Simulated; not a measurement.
# SrGaHSi, r2SCAN: a self-consistent calculation at fixed positions

Program: an electronic-structure code (development build), plane waves with its own PAW datasets. The cell is strained, with displaced atoms. It was generated, and needn't be a real material.

## Input

Lengths are in Å, energies in eV and positions fractional. Keys for the starting density, mixing and convergence are left out.

```yaml
crystal:
  lattice:
    - [1.989248, 3.579489, 0.043929]
    - [-2.176921, 3.687842, 0.056872]
    - [-0.01546, 0.069514, 5.104555]
  atoms:
    - { symbol: Sr, position: [0.00147, 0.052039, 0.997304] }
    - { symbol: Ga, position: [0.691438, 0.669918, 0.52459] }
    - { symbol: H, position: [0.695508, 0.63466, 0.893989] }
    - { symbol: Si, position: [0.348809, 0.316161, 0.440548] }
kpoints:
  mp_grid: { grid: [5, 5, 4], shift: [0.0, 0.5, 0.0] }
magnetization:
  spin_polarized: false
scf:
  occupations: { method: fermi_dirac }
  lower_state_search: "off"
hamiltonian:
  pseudopotentials: { kind: paw }
  xc: r2scan
basis:
  ecutwfc: 500
```

## Result

- Free energy: -8002.1885 eV per cell, -2000.5471 eV per atom (its zero depends on the PAW datasets)
- Energy extrapolated to zero smearing: -8002.1882 eV per cell
- Valence electrons: 28
- k-points at the start of the run: 51
- Spin: not polarised

Electrons near each atom are the smooth valence density's integral over a sphere (radii in Å: Sr 1.40, Ga 1.40, H 0.66, Si 1.40). The spheres may overlap, only waves up to 11 Å⁻¹ are summed, and the values aren't ionic charges.

| Atom | Electrons |
|---|---|
| Sr 1 | 8.04 |
| Ga 2 | 12.22 |
| H 3 | 0.68 |
| Si 4 | 3.37 |

Long-wave Fourier components of the smooth valence density, as the integral over the cell of the density times exp(-iG·r), in electrons:

| h k l | d, Å | Re | Im |
|---|---|---|---|
| 0 0 1 | 5.103 | -5.61 | 1.42 |
| 0 1 0 | 3.694 | -0.79 | 5.91 |
| 1 1 0 | 3.629 | -2.44 | -8.71 |
| 1 0 0 | 3.533 | 0.65 | 8.55 |
| 0 1 1 | 3.019 | 6.82 | -8.72 |
| 1 1 1 | 2.996 | 12.3 | 3.13 |
| 0 1 -1 | 2.966 | 10.5 | -7.21 |
| 1 1 -1 | 2.920 | 8.29 | 4.82 |
| 1 0 1 | 2.917 | 5.95 | -7.32 |
| 1 0 -1 | 2.892 | 9.90 | -6.64 |
| 0 0 2 | 2.551 | 12.1 | -1.39 |
| 1 2 0 | 2.140 | 9.90 | -2.95 |
| 0 1 2 | 2.118 | 0.68 | 6.08 |
| 1 1 2 | 2.115 | -3.20 | -5.05 |

This state isn't known to be the ground state.
